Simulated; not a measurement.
# B5As5, a composed functional: a self-consistent calculation at fixed positions

Program: an electronic-structure code (development build), plane waves with its own PAW datasets. The cell is a slab in vacuum. It was generated, and needn't be a real material.

## Input

Lengths are in Å, energies in eV and positions fractional. Keys for the starting density, mixing and convergence are left out.

```yaml
crystal:
  lattice:
    - [3.467491, 0.0, 0.0]
    - [-1.624734, -5.681112, 0.0]
    - [0.0, 0.0, 23.11013332]
  atoms:
    - { symbol: B, position: [0.86984, 0.164192, 0.36780402] }
    - { symbol: B, position: [0.670945, 0.622087, 0.42925241] }
    - { symbol: B, position: [0.352523, 0.06209, 0.49309198] }
    - { symbol: B, position: [0.06659, 0.517251, 0.55465743] }
    - { symbol: B, position: [0.810885, 0.973351, 0.62359415] }
    - { symbol: As, position: [0.079516, 0.531137, 0.37861645] }
    - { symbol: As, position: [0.800885, 0.967284, 0.44400351] }
    - { symbol: As, position: [0.562026, 0.444206, 0.50354894] }
    - { symbol: As, position: [0.241402, 0.873888, 0.56384671] }
    - { symbol: As, position: [0.007844, 0.314695, 0.63219598] }
kpoints:
  mp_grid: { grid: [5, 3, 1], shift: [0.0, 0.0, 0.0] }
magnetization:
  spin_polarized: false
scf:
  occupations: { method: fermi_dirac }
  lower_state_search: "off"
hamiltonian:
  pseudopotentials: { kind: paw }
  xc: { exchange: r2scan, correlation: pbesol }
efield:
  axis: 3
  dipole_correction: true
basis:
  ecutwfc: 500
```

## Result

- Free energy: -25130.0947 eV per cell, -2513.0095 eV per atom (its zero depends on the PAW datasets)
- Energy extrapolated to zero smearing: -25130.0276 eV per cell
- Valence electrons: 90
- k-points at the start of the run: 8
- Spin: not polarised

Electrons near each atom are the smooth valence density's integral over a sphere (radii in Å: B 1.15, As 1.40). The spheres may overlap, only waves up to 11 Å⁻¹ are summed, and the values aren't ionic charges.

| Atom | Electrons |
|---|---|
| B 1 | 2.38 |
| B 2 | 3.07 |
| B 3 | 2.95 |
| B 4 | 2.91 |
| B 5 | 2.57 |
| As 6 | 14.25 |
| As 7 | 14.52 |
| As 8 | 14.49 |
| As 9 | 14.44 |
| As 10 | 14.13 |

Long-wave Fourier components of the smooth valence density, as its integral over the cell times exp(-iG·r), in electrons:

| h k l | d, Å | Re | Im |
|---|---|---|---|
| 0 0 1 | 23.110 | -75.8 | 1.20 |
| 0 0 2 | 11.555 | 41.5 | -1.03 |
| 0 0 3 | 7.703 | -6.15 | -0.54 |
| 0 0 4 | 5.777 | -13.6 | 2.10 |
| 0 1 0 | 5.681 | -6.89 | -2.59 |
| 0 1 1 | 5.517 | 10.8 | 4.39 |
| 0 1 -1 | 5.517 | -3.14 | -4.55 |
| 0 1 2 | 5.098 | -5.42 | -0.51 |
| 0 1 -2 | 5.098 | 11.3 | 11.6 |
| 0 0 5 | 4.622 | 13.6 | -2.08 |
| 0 1 3 | 4.572 | -4.90 | -4.97 |
| 0 1 -3 | 4.572 | -10.4 | -11.7 |
| 0 1 4 | 4.051 | 11.8 | 7.27 |
| 0 1 -4 | 4.051 | -0.67 | 1.97 |

This state isn't known to be the ground state.
